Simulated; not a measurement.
# Ga2I6, a composed functional: a self-consistent calculation at fixed positions

Program: an electronic-structure code (development build), plane waves with its own PAW datasets. The cell is a known structure type with other elements put in, then strained and with its atoms displaced. It was generated, and needn't be a real material.

## Input

Lengths are in Å, energies in eV and positions fractional. Keys for the starting density, mixing and convergence are left out.

```yaml
crystal:
  lattice:
    - [7.422554, -0.164849, 0.089809]
    - [-3.85404, 6.545318, 0.139012]
    - [-3.681277, 2.420193, 6.440259]
  atoms:
    - { symbol: Ga, position: [0.949691, 0.977685, 0.989427] }
    - { symbol: Ga, position: [0.458041, 0.471026, 0.520907] }
    - { symbol: I, position: [0.10565, 0.622297, 0.247206] }
    - { symbol: I, position: [0.391695, 0.27418, 0.246288] }
    - { symbol: I, position: [0.764349, 0.891918, 0.219267] }
    - { symbol: I, position: [0.877772, 0.359511, 0.768742] }
    - { symbol: I, position: [0.664827, 0.767164, 0.757784] }
    - { symbol: I, position: [0.263937, 0.141436, 0.735822] }
kpoints:
  mp_grid: { grid: [3, 3, 3], shift: [0.0, 0.5, 0.5] }
magnetization:
  spin_polarized: false
scf:
  occupations: { method: fermi_dirac, width: 0.016 }
  lower_state_search: "off"
hamiltonian:
  pseudopotentials: { kind: paw }
  xc:
    exchange: { pbe: { weight: 1.0, kappa: 0.962, mu: 0.1136 } }
    correlation: pbe
basis:
  ecutwfc: 420
```

## Result

- Free energy: -51946.3943 eV per cell, -6493.2993 eV per atom (its zero depends on the PAW datasets)
- Energy extrapolated to zero smearing: -51946.3943 eV per cell
- Valence electrons: 128
- k-points at the start of the run: 14
- Spin: not polarised

Electrons near each atom are the smooth valence density's integral over a sphere (radii in Å: Ga 1.40, I 1.40). The spheres may overlap, only waves up to 11 Å⁻¹ are summed, and the values aren't ionic charges.

| Atom | Electrons |
|---|---|
| Ga 1 | 12.08 |
| Ga 2 | 11.93 |
| I 3 | 15.02 |
| I 4 | 15.02 |
| I 5 | 15.13 |
| I 6 | 15.07 |
| I 7 | 15.11 |
| I 8 | 15.17 |

Long-wave Fourier components of the smooth valence density, as its integral over the cell times exp(-iG·r), in electrons:

| h k l | d, Å | Re | Im |
|---|---|---|---|
| 0 0 1 | 6.414 | 4.71 | 2.30 |
| 1 -1 -1 | 6.220 | 1.53 | 0.82 |
| 1 0 0 | 6.084 | 3.08 | 5.11 |
| 0 1 0 | 6.012 | 0.18 | -3.81 |
| 0 1 1 | 5.507 | 34.6 | 7.87 |
| 1 -1 0 | 5.403 | 35.8 | 2.30 |
| 1 0 -1 | 5.157 | 33.5 | 12.0 |
| 1 0 1 | 3.921 | 10.2 | 10.0 |
| 1 -1 -2 | 3.891 | 7.80 | 11.5 |
| 1 -2 -1 | 3.795 | -15.3 | -1.57 |
| 0 1 -1 | 3.754 | 8.94 | 2.99 |
| 2 -1 -1 | 3.708 | -11.0 | 10.3 |
| 1 1 0 | 3.649 | -15.7 | 17.1 |
| 0 1 2 | 3.392 | 1.88 | 0.29 |

This state isn't known to be the ground state.
